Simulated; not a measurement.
# K4N4C4S4, r2SCAN: a self-consistent calculation at fixed positions

Program: an electronic-structure code (development build), plane waves with its own PAW datasets. The cell is a slab in vacuum. It was generated, and needn't be a real material.

## Input

Lengths are in Å, energies in eV and positions fractional. Keys for the starting density, mixing and convergence are left out.

```yaml
crystal:
  lattice:
    - [7.715341, 0.0, 0.0]
    - [-0.131661, -6.778297, 0.0]
    - [0.0, 0.0, 22.85289366]
  atoms:
    - { symbol: K, position: [0.996529, 0.230099, 0.52660909] }
    - { symbol: K, position: [0.49634, 0.792285, 0.38387304] }
    - { symbol: K, position: [0.013699, 0.771179, 0.38372637] }
    - { symbol: K, position: [0.498005, 0.19819, 0.52683537] }
    - { symbol: "N", position: [0.249986, 0.07354, 0.42887502] }
    - { symbol: "N", position: [0.27005, 0.917464, 0.56969785] }
    - { symbol: "N", position: [0.774645, 0.097653, 0.62805586] }
    - { symbol: "N", position: [0.769567, 0.924458, 0.48307375] }
    - { symbol: C, position: [0.251284, 0.209864, 0.39622157] }
    - { symbol: C, position: [0.25062, 0.795809, 0.53586031] }
    - { symbol: C, position: [0.75518, 0.208568, 0.37194415] }
    - { symbol: C, position: [0.761087, 0.799715, 0.51952969] }
    - { symbol: S, position: [0.250998, 0.374397, 0.62541829] }
    - { symbol: S, position: [0.253205, 0.608064, 0.47655647] }
    - { symbol: S, position: [0.763222, 0.373536, 0.42725932] }
    - { symbol: S, position: [0.758225, 0.627716, 0.57274008] }
kpoints:
  mp_grid: { grid: [3, 3, 1], shift: [0.0, 0.5, 0.0] }
magnetization:
  spin_polarized: false
scf:
  occupations: { method: fermi_dirac }
  lower_state_search: "off"
hamiltonian:
  pseudopotentials: { kind: paw }
  xc: r2scan
efield:
  axis: 3
  dipole_correction: true
basis:
  ecutwfc: 500
```

## Result

- Free energy: -12328.9183 eV per cell, -770.5574 eV per atom (its zero depends on the PAW datasets)
- Energy extrapolated to zero smearing: -12328.5517 eV per cell
- Valence electrons: 96
- k-points at the start of the run: 5
- Spin: not polarised

Electrons near each atom are the smooth valence density's integral over a sphere (radii in Å: K 1.40, N 1.02, C 1.06, S 1.32). The spheres may overlap, only waves up to 11 Å⁻¹ are summed, and the values aren't ionic charges.

| Atom | Electrons |
|---|---|
| K 1 | 7.83 |
| K 2 | 7.80 |
| K 3 | 7.81 |
| K 4 | 7.82 |
| N 5 | 5.28 |
| N 6 | 5.34 |
| N 7 | 4.08 |
| N 8 | 5.30 |
| C 9 | 4.40 |
| C 10 | 4.71 |
| C 11 | 3.45 |
| C 12 | 4.71 |
| S 13 | 4.83 |
| S 14 | 5.34 |
| S 15 | 5.48 |
| S 16 | 5.47 |

Long-wave Fourier components of the smooth valence density, as the integral over the cell of the density times exp(-iG·r), in electrons:

| h k l | d, Å | Re | Im |
|---|---|---|---|
| 0 0 1 | 22.853 | -82.4 | -6.13 |
| 0 0 2 | 11.426 | 49.1 | 8.32 |
| 1 0 0 | 7.714 | 1.61 | -1.21 |
| 0 0 3 | 7.618 | -13.2 | -4.72 |
| 1 0 1 | 7.309 | -1.11 | 1.37 |
| 1 0 -1 | 7.309 | -1.55 | 1.20 |
| 0 1 0 | 6.778 | 12.0 | -1.14 |
| 0 1 1 | 6.498 | -4.12 | -1.04 |
| 0 1 -1 | 6.498 | -16.8 | 3.06 |
| 1 0 2 | 6.393 | 0.91 | -1.19 |
| 1 0 -2 | 6.393 | 0.46 | -1.26 |
| 0 1 2 | 5.830 | -1.81 | 1.48 |
| 0 1 -2 | 5.830 | 15.2 | -3.58 |
| 0 0 4 | 5.713 | -9.48 | -3.48 |

This state isn't known to be the ground state.
